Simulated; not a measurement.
# Zn4P6I2, r2SCAN: a self-consistent calculation at fixed positions

Program: an electronic-structure code (development build), plane waves with its own PAW datasets. The cell is a known structure type with other elements put in, at an estimated volume. It was generated, and needn't be a real material.

## Input

Lengths are in Å, energies in eV and positions fractional. Keys for the starting density, mixing and convergence are left out.

```yaml
crystal:
  lattice:
    - [3.924061, 4.443429, 0.0]
    - [3.924061, -4.443429, 0.0]
    - [1.218006, 0.0, -7.051532]
  atoms:
    - { symbol: Zn, position: [0.141, 0.859, 0.0] }
    - { symbol: Zn, position: [0.859, 0.141, 0.5] }
    - { symbol: Zn, position: [0.645, 0.355, 0.931] }
    - { symbol: Zn, position: [0.355, 0.645, 0.431] }
    - { symbol: P, position: [0.19, 0.104, 0.676] }
    - { symbol: P, position: [0.104, 0.19, 0.176] }
    - { symbol: P, position: [0.032, 0.452, 0.96] }
    - { symbol: P, position: [0.452, 0.032, 0.46] }
    - { symbol: P, position: [0.432, 0.344, 0.239] }
    - { symbol: P, position: [0.344, 0.432, 0.739] }
    - { symbol: I, position: [0.614, 0.866, 0.94] }
    - { symbol: I, position: [0.866, 0.614, 0.44] }
kpoints:
  mp_grid: { grid: [3, 3, 3], shift: [0.5, 0.5, 0.5] }
magnetization:
  spin_polarized: false
scf:
  occupations: { method: cold, width: 0.0573 }
  lower_state_search: "off"
hamiltonian:
  pseudopotentials: { kind: paw }
  xc: r2scan
basis:
  ecutwfc: 500
```

## Result

- Free energy: -32917.2249 eV per cell, -2743.1021 eV per atom (its zero depends on the PAW datasets)
- Energy extrapolated to zero smearing: -32917.2249 eV per cell
- Valence electrons: 112
- k-points at the start of the run: 10
- Spin: not polarised

Electrons near each atom are the smooth valence density's integral over a sphere (radii in Å: Zn 1.40, P 1.39, I 1.40). The spheres may overlap, only waves up to 11 Å⁻¹ are summed, and the values aren't ionic charges.

| Atom | Electrons |
|---|---|
| Zn 1 | 11.17 |
| Zn 2 | 11.17 |
| Zn 3 | 11.34 |
| Zn 4 | 11.34 |
| P 5 | 4.82 |
| P 6 | 4.82 |
| P 7 | 4.73 |
| P 8 | 4.73 |
| P 9 | 4.74 |
| P 10 | 4.74 |
| I 11 | 15.14 |
| I 12 | 15.14 |

Long-wave Fourier components of the smooth valence density, as its integral over the cell times exp(-iG·r), in electrons:

| h k l | d, Å | Re | Im |
|---|---|---|---|
| 1 0 0 | 5.834 | -1.89 | 7.97 |
| 0 1 0 | 5.834 | -1.89 | 7.97 |
| 0 1 1 | 4.808 | 15.2 | 7.02 |
| 1 0 1 | 4.808 | -15.2 | -7.02 |
| 1 -1 0 | 4.443 | -4.02 | 0.00 |
| 0 1 -1 | 4.236 | 6.86 | -3.98 |
| 1 0 -1 | 4.236 | -6.86 | 3.98 |
| 1 1 0 | 3.867 | 7.78 | -3.51 |
| 1 -1 1 | 3.759 | -2.08 | -9.29 |
| 1 -1 -1 | 3.759 | 2.08 | -9.29 |
| 0 0 2 | 3.526 | 43.3 | 27.4 |
| 0 1 2 | 3.205 | -7.61 | 4.13 |
| 1 0 2 | 3.205 | -7.61 | 4.13 |
| 2 0 0 | 2.917 | -4.55 | 0.34 |

This state isn't known to be the ground state.
